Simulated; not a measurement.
# Os2In4, PBE: a self-consistent calculation at fixed positions

Program: an electronic-structure code (development build), plane waves with its own PAW datasets. The cell is a known structure type with other elements put in, then strained and with its atoms displaced. It was generated, and needn't be a real material.

## Input

Lengths are in Å, energies in eV and positions fractional. Keys for the starting density, mixing and convergence are left out.

```yaml
crystal:
  lattice:
    - [0.048066, 5.252739, 0.165178]
    - [-0.032048, -2.473963, 4.551768]
    - [4.447834, 2.668158, 0.075036]
  atoms:
    - { symbol: Os, position: [0.969386, 0.982415, 0.035878] }
    - { symbol: Os, position: [0.238621, 0.510969, 0.521741] }
    - { symbol: In, position: [0.656942, 0.982972, 0.65491] }
    - { symbol: In, position: [0.305796, 0.013065, 0.369953] }
    - { symbol: In, position: [0.564933, 0.526532, 0.866227] }
    - { symbol: In, position: [0.959961, 0.440589, 0.083342] }
kpoints:
  mp_grid: { grid: [5, 4, 4], shift: [0.0, 0.0, 0.0] }
magnetization:
  spin_polarized: false
scf:
  occupations: { method: fermi_dirac }
  lower_state_search: "off"
hamiltonian:
  pseudopotentials: { kind: paw }
  xc: pbe
basis:
  ecutwfc: 420
```

## Result

- Free energy: -45155.9889 eV per cell, -7525.9981 eV per atom (its zero depends on the PAW datasets)
- Energy extrapolated to zero smearing: -45155.9781 eV per cell
- Valence electrons: 84
- k-points at the start of the run: 42
- Spin: not polarised

Electrons near each atom are the smooth valence density's integral over a sphere (radii in Å: Os 1.40, In 1.40). The spheres may overlap, only waves up to 11 Å⁻¹ are summed, and the values aren't ionic charges.

| Atom | Electrons |
|---|---|
| Os 1 | 14.91 |
| Os 2 | 14.87 |
| In 3 | 11.76 |
| In 4 | 11.72 |
| In 5 | 11.75 |
| In 6 | 12.01 |

Long-wave Fourier components of the smooth valence density, as its integral over the cell times exp(-iG·r), in electrons:

| h k l | d, Å | Re | Im |
|---|---|---|---|
| 0 1 0 | 4.627 | 0.69 | 0.50 |
| 0 0 1 | 4.423 | 2.59 | 2.27 |
| 1 0 1 | 4.171 | 5.29 | 4.60 |
| 1 0 0 | 4.121 | 4.41 | -4.37 |
| 1 -1 1 | 3.998 | 2.44 | -2.60 |
| 1 -1 0 | 3.941 | 2.92 | 10.5 |
| 0 1 -1 | 3.204 | 0.97 | 3.62 |
| 0 1 1 | 3.191 | -5.98 | -6.21 |
| 2 -1 1 | 2.622 | 0.51 | 3.02 |
| 1 1 1 | 2.619 | 2.20 | -6.31 |
| 1 1 0 | 2.610 | 0.59 | 1.71 |
| 1 0 2 | 2.514 | 20.5 | -20.2 |
| 1 -2 1 | 2.492 | -1.98 | -4.35 |
| 1 0 -1 | 2.481 | 19.6 | 22.7 |

This state isn't known to be the ground state.
